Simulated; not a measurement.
# N4B4, PBEsol: a self-consistent calculation at fixed positions

Program: an electronic-structure code (development build), plane waves with its own PAW datasets. The cell is a slab in vacuum. It was generated, and needn't be a real material.

## Input

Lengths are in Å, energies in eV and positions fractional. Keys for the starting density, mixing and convergence are left out.

```yaml
crystal:
  lattice:
    - [2.519584, 0.0, 0.0]
    - [0.169191, -6.647698, 0.0]
    - [0.0, 0.0, 19.10495522]
  atoms:
    - { symbol: "N", position: [0.345839, 0.006183, 0.47572835] }
    - { symbol: "N", position: [0.871876, 0.997533, 0.59991358] }
    - { symbol: "N", position: [0.414426, 0.491189, 0.49076408] }
    - { symbol: "N", position: [0.963143, 0.488206, 0.59304991] }
    - { symbol: B, position: [0.413475, 0.002378, 0.40008642] }
    - { symbol: B, position: [0.862341, 0.008418, 0.51322286] }
    - { symbol: B, position: [0.905744, 0.994725, 0.43807083] }
    - { symbol: B, position: [0.402888, 0.9931, 0.55560259] }
kpoints:
  mp_grid: { grid: [7, 3, 1], shift: [0.5, 0.5, 0.0] }
magnetization:
  spin_polarized: false
scf:
  occupations: { method: fermi_dirac }
hamiltonian:
  pseudopotentials: { kind: paw }
  xc: pbesol
basis:
  ecutwfc: 420
```

## Result

- Free energy: -2098.6259 eV per cell, -262.3282 eV per atom (its zero depends on the PAW datasets)
- Energy extrapolated to zero smearing: -2098.5191 eV per cell
- Valence electrons: 32
- k-points at the start of the run: 11
- Spin: not polarised

Electrons near each atom are the smooth valence density's integral over a sphere (radii in Å: N 1.02, B 1.15). The spheres may overlap, only waves up to 11 Å⁻¹ are summed, and the values aren't ionic charges.

| Atom | Electrons |
|---|---|
| N 1 | 6.13 |
| N 2 | 5.00 |
| N 3 | 4.05 |
| N 4 | 4.02 |
| B 5 | 3.95 |
| B 6 | 5.41 |
| B 7 | 5.43 |
| B 8 | 4.74 |

Long-wave Fourier components of the smooth valence density, as its integral over the cell times exp(-iG·r), in electrons:

| h k l | d, Å | Re | Im |
|---|---|---|---|
| 0 0 1 | 19.105 | -28.7 | 3.02 |
| 0 0 2 | 9.553 | 20.2 | -4.60 |
| 0 1 0 | 6.648 | 9.92 | -0.67 |
| 0 0 3 | 6.368 | -9.98 | 3.98 |
| 0 1 1 | 6.279 | -8.67 | -0.99 |
| 0 1 -1 | 6.279 | -8.86 | 2.24 |
| 0 1 2 | 5.457 | 5.64 | 2.17 |
| 0 1 -2 | 5.457 | 5.94 | -3.18 |
| 0 0 4 | 4.776 | 1.70 | -1.36 |
| 0 1 3 | 4.599 | -2.12 | -2.55 |
| 0 1 -3 | 4.599 | -2.38 | 3.28 |
| 0 1 4 | 3.879 | -0.65 | 2.20 |
| 0 1 -4 | 3.879 | -0.56 | -2.70 |
| 0 0 5 | 3.821 | 2.47 | -2.20 |

This state isn't known to be the ground state.
